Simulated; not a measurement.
# Cs4Sn2As4, PBE: a self-consistent calculation at fixed positions

Program: an electronic-structure code (development build), plane waves with its own PAW datasets. The cell is strained, with displaced atoms. It was generated, and needn't be a real material.

## Input

Lengths are in Å, energies in eV and positions fractional. Keys for the starting density, mixing and convergence are left out.

```yaml
crystal:
  lattice:
    - [-0.10974, -0.01623, 6.951232]
    - [7.246755, -3.984899, 3.368975]
    - [7.341119, 3.955758, -3.600307]
  atoms:
    - { symbol: Cs, position: [0.32904, 0.028699, 0.682715] }
    - { symbol: Cs, position: [0.683858, 0.968498, 0.302323] }
    - { symbol: Cs, position: [0.171702, 0.683334, 0.008611] }
    - { symbol: Cs, position: [0.842901, 0.287654, 0.992495] }
    - { symbol: Sn, position: [0.267069, 0.492602, 0.518598] }
    - { symbol: Sn, position: [0.762624, 0.506804, 0.497998] }
    - { symbol: As, position: [0.33361, 0.767357, 0.419125] }
    - { symbol: As, position: [0.672536, 0.239747, 0.583075] }
    - { symbol: As, position: [0.189551, 0.418184, 0.781485] }
    - { symbol: As, position: [0.846471, 0.564939, 0.248066] }
kpoints:
  mp_grid: { grid: [4, 3, 3], shift: [0.5, 0.0, 0.0] }
magnetization:
  spin_polarized: false
scf:
  occupations: { method: methfessel_paxton, width: 0.0827 }
  lower_state_search: "off"
hamiltonian:
  pseudopotentials: { kind: paw }
  xc: pbe
basis:
  ecutwfc: 420
```

## Result

- Free energy: -54160.1810 eV per cell, -5416.0181 eV per atom (its zero depends on the PAW datasets)
- Energy extrapolated to zero smearing: -54160.1810 eV per cell
- Valence electrons: 124
- k-points at the start of the run: 18
- Spin: not polarised

Electrons near each atom are the smooth valence density's integral over a sphere (radii in Å: Cs 1.40, Sn 1.40, As 1.40). The spheres may overlap, only waves up to 11 Å⁻¹ are summed, and the values aren't ionic charges.

| Atom | Electrons |
|---|---|
| Cs 1 | 6.69 |
| Cs 2 | 6.70 |
| Cs 3 | 6.69 |
| Cs 4 | 6.69 |
| Sn 5 | 12.39 |
| Sn 6 | 12.38 |
| As 7 | 14.05 |
| As 8 | 14.07 |
| As 9 | 14.08 |
| As 10 | 14.11 |

Long-wave Fourier components of the smooth valence density, as its integral over the cell times exp(-iG·r), in electrons:

| h k l | d, Å | Re | Im |
|---|---|---|---|
| 0 1 1 | 7.291 | 39.8 | -2.48 |
| 0 1 0 | 6.974 | -37.8 | -1.72 |
| 0 0 1 | 6.951 | -37.1 | 0.89 |
| 1 0 -1 | 6.351 | -2.04 | 0.70 |
| 1 1 0 | 6.197 | 0.31 | 1.11 |
| 1 1 -1 | 5.237 | 4.36 | 1.60 |
| 1 0 0 | 5.212 | 0.15 | -1.21 |
| 1 0 -2 | 4.297 | -22.6 | -2.49 |
| 1 -1 -1 | 4.294 | 21.3 | 0.44 |
| 1 2 0 | 4.211 | 24.4 | -2.38 |
| 1 1 1 | 4.188 | -24.5 | 4.15 |
| 0 2 1 | 4.151 | -22.8 | -1.83 |
| 0 1 2 | 4.136 | -26.5 | -1.35 |
| 1 -1 -2 | 4.043 | 0.41 | 0.05 |

This state isn't known to be the ground state.
